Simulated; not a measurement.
# Er2FeMnV2O8, PBEsol: a self-consistent calculation at fixed positions

Program: an electronic-structure code (development build), plane waves with its own PAW datasets. The cell is a crystal's, with a point defect. It was generated, and needn't be a real material.

## Input

Lengths are in Å, energies in eV and positions fractional. Keys for the starting density, mixing and convergence are left out.

```yaml
crystal:
  lattice:
    - [3.174993, 4.711759, -0.00417]
    - [3.160392, -4.702132, -0.056922]
    - [0.067439, -0.038397, -6.754786]
  atoms:
    - { symbol: Er, position: [0.653061, 0.33598, 0.747027] }
    - { symbol: Er, position: [0.334816, 0.671614, 0.247414] }
    - { symbol: Fe, position: [0.998113, 0.012999, 0.993289] }
    - { symbol: Mn, position: [0.983543, 0.988711, 0.509185] }
    - { symbol: V, position: [0.356274, 0.635474, 0.750287] }
    - { symbol: V, position: [0.638803, 0.354872, 0.246554] }
    - { symbol: O, position: [0.714947, 0.760972, 0.747784] }
    - { symbol: O, position: [0.278409, 0.24831, 0.253322] }
    - { symbol: O, position: [0.759145, 0.732873, 0.257526] }
    - { symbol: O, position: [0.245966, 0.279812, 0.742179] }
    - { symbol: O, position: [0.242444, 0.759286, 0.964382] }
    - { symbol: O, position: [0.752349, 0.238811, 0.461971] }
    - { symbol: O, position: [0.744367, 0.22929, 0.048104] }
    - { symbol: O, position: [0.240796, 0.752042, 0.52098] }
kpoints:
  mp_grid: { grid: [4, 4, 3], shift: [0.0, 0.5, 0.0] }
magnetization:
  spin_polarized: false
scf:
  occupations: { method: fermi_dirac }
  lower_state_search: "off"
hamiltonian:
  pseudopotentials: { kind: paw }
  xc: pbesol
total_charge: 2
basis:
  ecutwfc: 420
```

## Result

- Free energy: -42542.1590 eV per cell, -3038.7256 eV per atom (its zero depends on the PAW datasets)
- Energy extrapolated to zero smearing: -42541.2916 eV per cell
- Valence electrons: 147
- k-points at the start of the run: 24
- Spin: not polarised

Electrons near each atom are the smooth valence density's integral over a sphere (radii in Å: Er 1.40, Fe 1.40, Mn 1.40, V 1.40, O 0.95). The spheres may overlap, only waves up to 11 Å⁻¹ are summed, and the values aren't ionic charges.

| Atom | Electrons |
|---|---|
| Er 1 | 20.08 |
| Er 2 | 20.20 |
| Fe 3 | 14.79 |
| Mn 4 | 13.72 |
| V 5 | 13.09 |
| V 6 | 13.31 |
| O 7 | 5.56 |
| O 8 | 5.53 |
| O 9 | 5.51 |
| O 10 | 5.57 |
| O 11 | 5.61 |
| O 12 | 5.61 |
| O 13 | 5.63 |
| O 14 | 5.61 |

Long-wave Fourier components of the smooth valence density, as its integral over the cell times exp(-iG·r), in electrons:

| h k l | d, Å | Re | Im |
|---|---|---|---|
| 0 0 1 | 6.753 | 0.32 | 0.34 |
| 1 0 0 | 5.263 | -8.13 | 0.44 |
| 0 1 0 | 5.247 | -4.91 | -0.05 |
| 1 -1 0 | 4.707 | 4.86 | 1.50 |
| 0 1 1 | 4.190 | 11.5 | -1.74 |
| 1 0 1 | 4.172 | -8.12 | -1.29 |
| 1 0 -1 | 4.131 | 9.59 | -1.53 |
| 0 1 -1 | 4.099 | -8.32 | -1.21 |
| 1 -1 -1 | 3.882 | -6.38 | -3.06 |
| 1 -1 1 | 3.841 | 7.40 | 5.04 |
| 0 0 2 | 3.377 | -27.7 | -1.32 |
| 1 1 0 | 3.167 | 69.1 | 4.02 |
| 1 1 1 | 2.889 | 0.71 | -2.04 |
| 0 1 2 | 2.869 | 45.0 | 0.87 |

This state isn't known to be the ground state.
